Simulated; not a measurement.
# Ba2BiYO6, ωPBEh: a self-consistent calculation at fixed positions

Program: an electronic-structure code (development build), plane waves with its own PAW datasets. The cell matches entry 2002487 of the Crystallography Open Database, at 1.032 times its volume per atom.

## Input

Lengths are in Å, energies in eV and positions fractional. Keys for the starting density, mixing and convergence are left out.

```yaml
crystal:
  lattice:
    - [0.0, 4.329916, 4.329916]
    - [4.329916, 0.0, 4.329916]
    - [4.329916, 4.329916, 0.0]
  atoms:
    - { symbol: Ba, position: [0.25, 0.25, 0.25] }
    - { symbol: Ba, position: [0.75, 0.75, 0.75] }
    - { symbol: Bi, position: [0.0, 0.0, 0.0] }
    - { symbol: "Y", position: [0.5, 0.5, 0.5] }
    - { symbol: O, position: [0.754, 0.246, 0.246] }
    - { symbol: O, position: [0.246, 0.754, 0.246] }
    - { symbol: O, position: [0.246, 0.754, 0.754] }
    - { symbol: O, position: [0.754, 0.246, 0.754] }
    - { symbol: O, position: [0.246, 0.246, 0.754] }
    - { symbol: O, position: [0.754, 0.754, 0.246] }
kpoints:
  mp_grid: { grid: [2, 2, 2], shift: [0, 0, 0] }
magnetization:
  spin_polarized: false
scf:
  occupations: { method: methfessel_paxton, width: 0.0104 }
hamiltonian:
  pseudopotentials: { kind: paw }
  xc: wpbeh
basis:
  ecutwfc: 420
```

## Result

The hybrid ran on the mesh above. Its free energy and density were then corrected to a 4×4×4 mesh, by adding the change that a PBE run showed between the two meshes.

- Free energy: -31552.3809 eV per cell, -3155.2381 eV per atom (its zero depends on the PAW datasets)
- Valence electrons: 82
- k-points at the start of the run: 3
- Spin: not polarised

Electrons near each atom are the smooth valence density's integral over a sphere (radii in Å: Ba 1.40, Bi 1.40, Y 1.40, O 0.95). The spheres may overlap, only waves up to 11 Å⁻¹ are summed, and the values aren't ionic charges.

| Atom | Electrons |
|---|---|
| Ba 1 | 7.30 |
| Ba 2 | 7.30 |
| Bi 3 | 13.01 |
| Y 4 | 9.17 |
| O 5 | 5.69 |
| O 6 | 5.69 |
| O 7 | 5.69 |
| O 8 | 5.69 |
| O 9 | 5.69 |
| O 10 | 5.69 |

Long-wave Fourier components of the smooth valence density, as its integral over the cell times exp(-iG·r), in electrons:

| h k l | d, Å | Re | Im |
|---|---|---|---|
| 0 0 1 | 5.000 | 4.15 | 0.00 |
| 0 1 0 | 5.000 | 4.15 | 0.00 |
| 1 0 0 | 5.000 | 4.15 | 0.00 |
| 1 1 1 | 5.000 | 4.15 | 0.00 |
| 0 1 1 | 4.330 | 17.2 | 0.00 |
| 1 0 1 | 4.330 | 17.2 | 0.00 |
| 1 1 0 | 4.330 | 17.2 | 0.00 |
| 0 1 -1 | 3.062 | 11.1 | 0.00 |
| 1 0 -1 | 3.062 | 11.1 | 0.00 |
| 1 1 2 | 3.062 | 11.1 | 0.00 |
| 1 -1 0 | 3.062 | 11.1 | 0.00 |
| 1 2 1 | 3.062 | 11.1 | 0.00 |
| 2 1 1 | 3.062 | 11.1 | 0.00 |
| 0 1 2 | 2.611 | 2.01 | 0.00 |

This state isn't known to be the ground state.
